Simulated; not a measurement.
# YCl5BrLiCs2, PBE: a self-consistent calculation at fixed positions

Program: an electronic-structure code (development build), plane waves with its own PAW datasets. The cell is a crystal's, with a point defect. It was generated, and needn't be a real material.

## Input

Lengths are in Å, energies in eV and positions fractional. Keys for the starting density, mixing and convergence are left out.

```yaml
crystal:
  lattice:
    - [0.004641, 5.406529, 5.442903]
    - [5.219404, 0.023235, 5.424309]
    - [5.29732, 5.465851, -0.054681]
  atoms:
    - { symbol: "Y", position: [0.987692, 0.986905, 0.030423] }
    - { symbol: Cl, position: [0.779183, 0.236923, 0.256702] }
    - { symbol: Cl, position: [0.219335, 0.760539, 0.261707] }
    - { symbol: Br, position: [0.282297, 0.728257, 0.710777] }
    - { symbol: Cl, position: [0.727309, 0.264094, 0.780408] }
    - { symbol: Cl, position: [0.294221, 0.212185, 0.757803] }
    - { symbol: Cl, position: [0.722137, 0.791171, 0.207884] }
    - { symbol: Li, position: [0.502411, 0.475804, 0.488314] }
    - { symbol: Cs, position: [0.282459, 0.268073, 0.16316] }
    - { symbol: Cs, position: [0.732229, 0.701391, 0.744576] }
kpoints:
  mp_grid: { grid: [3, 3, 3], shift: [0.5, 0.5, 0.0] }
magnetization:
  spin_polarized: false
scf:
  occupations: { method: fermi_dirac }
  lower_state_search: "off"
hamiltonian:
  pseudopotentials: { kind: paw }
  xc: pbe
basis:
  ecutwfc: 420
```

## Result

- Free energy: -23595.6754 eV per cell, -2359.5675 eV per atom (its zero depends on the PAW datasets)
- Energy extrapolated to zero smearing: -23595.6754 eV per cell
- Valence electrons: 74
- k-points at the start of the run: 14
- Spin: not polarised

Electrons near each atom are the smooth valence density's integral over a sphere (radii in Å: Y 1.40, Cl 1.28, Br 1.40, Li 1.40, Cs 1.40). The spheres may overlap, only waves up to 11 Å⁻¹ are summed, and the values aren't ionic charges.

| Atom | Electrons |
|---|---|
| Y 1 | 8.82 |
| Cl 2 | 6.27 |
| Cl 3 | 6.26 |
| Br 4 | 6.12 |
| Cl 5 | 6.24 |
| Cl 6 | 6.22 |
| Cl 7 | 6.24 |
| Li 8 | 2.53 |
| Cs 9 | 6.70 |
| Cs 10 | 6.69 |

Long-wave Fourier components of the smooth valence density, as its integral over the cell times exp(-iG·r), in electrons:

| h k l | d, Å | Re | Im |
|---|---|---|---|
| 0 0 1 | 6.285 | 10.3 | -1.03 |
| 1 1 1 | 6.200 | 5.30 | -0.64 |
| 1 0 0 | 6.193 | 1.63 | 1.21 |
| 0 1 0 | 6.162 | 6.07 | -0.30 |
| 1 1 0 | 5.460 | 10.0 | 1.90 |
| 1 0 1 | 5.424 | 8.81 | -4.62 |
| 0 1 1 | 5.255 | 10.8 | -8.43 |
| 0 1 -1 | 3.861 | 7.02 | 1.08 |
| 2 1 1 | 3.836 | 7.21 | 0.49 |
| 1 0 -1 | 3.812 | 7.26 | 5.67 |
| 1 1 2 | 3.804 | 6.71 | 6.28 |
| 1 2 1 | 3.761 | 7.22 | 2.09 |
| 1 -1 0 | 3.745 | 7.91 | -1.57 |
| 1 1 -1 | 3.302 | -2.56 | 3.95 |

This state isn't known to be the ground state.
